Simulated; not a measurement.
# Nd2Co2AsC, PBE: a self-consistent calculation at fixed positions

Program: an electronic-structure code (development build), plane waves with its own PAW datasets. The cell is a known structure type with other elements put in, at an estimated volume. It was generated, and needn't be a real material.

## Input

Lengths are in Å, energies in eV and positions fractional. Keys for the starting density, mixing and convergence are left out.

```yaml
crystal:
  lattice:
    - [-2.02717465, 3.10548145, 4.53693738]
    - [4.05434929, 0.0, 0.0]
    - [2.02717465, 3.10548145, -4.53693738]
  atoms:
    - { symbol: Nd, position: [0.30941, 0.80941, 0.69059] }
    - { symbol: Nd, position: [0.69059, 0.19059, 0.30941] }
    - { symbol: Co, position: [0.7949, 0.5, 0.7949] }
    - { symbol: Co, position: [0.2051, 0.5, 0.2051] }
    - { symbol: As, position: [0.0, 0.0, 0.0] }
    - { symbol: C, position: [0.5, 0.5, 0.5] }
kpoints:
  mp_grid: { grid: [4, 5, 4], shift: [0.0, 0.5, 0.0] }
magnetization:
  spin_polarized: true
scf:
  occupations: { method: fermi_dirac }
hamiltonian:
  pseudopotentials: { kind: paw }
  xc: pbe
basis:
  ecutwfc: 420
```

## Result

- Free energy: -30024.2467 eV per cell, -5004.0411 eV per atom (its zero depends on the PAW datasets)
- Energy extrapolated to zero smearing: -30024.0692 eV per cell
- Valence electrons: 81
- k-points at the start of the run: 42 (the crystal's symmetry wasn't imposed)
- Spin: collinear
- Total spin moment of the cell: about 6.7 μB

Electrons near each atom are the smooth valence density's integral over a sphere (radii in Å: Nd 1.40, Co 1.39, As 1.40, C 1.06). The spheres may overlap, only waves up to 11 Å⁻¹ are summed, and the values aren't ionic charges. The spin moments are the program's own, from other spheres that don't overlap.

| Atom | Electrons | Spin moment, μB |
|---|---|---|
| Nd 1 | 11.55 | 3.24 |
| Nd 2 | 11.55 | 3.24 |
| Co 3 | 17.12 | -0.19 |
| Co 4 | 17.12 | -0.19 |
| As 5 | 14.25 | -0.03 |
| C 6 | 3.84 | -0.01 |

Long-wave Fourier components of the smooth valence density, as its integral over the cell times exp(-iG·r), in electrons:

| h k l | d, Å | Re | Im |
|---|---|---|---|
| 0 0 1 | 5.125 | 10.3 | 0.00 |
| 1 0 0 | 5.125 | 10.3 | 0.00 |
| 1 0 -1 | 4.537 | 31.0 | 0.00 |
| 1 -1 -1 | 3.702 | -13.2 | 0.00 |
| 0 1 0 | 3.702 | -13.2 | 0.00 |
| 0 1 1 | 3.395 | -9.07 | 0.00 |
| 1 -1 0 | 3.395 | -9.07 | 0.00 |
| 1 0 1 | 3.106 | 4.77 | 0.00 |
| 1 0 -2 | 2.719 | 24.3 | 0.00 |
| 2 0 -1 | 2.719 | 24.3 | 0.00 |
| 1 -1 -2 | 2.718 | 13.3 | 0.00 |
| 2 -1 -1 | 2.718 | 13.3 | 0.00 |
| 0 1 -1 | 2.718 | 13.3 | 0.00 |
| 1 1 0 | 2.718 | 13.3 | 0.00 |

This state isn't known to be the ground state. An open f shell has many self-consistent states, and a run often ends in a higher one.
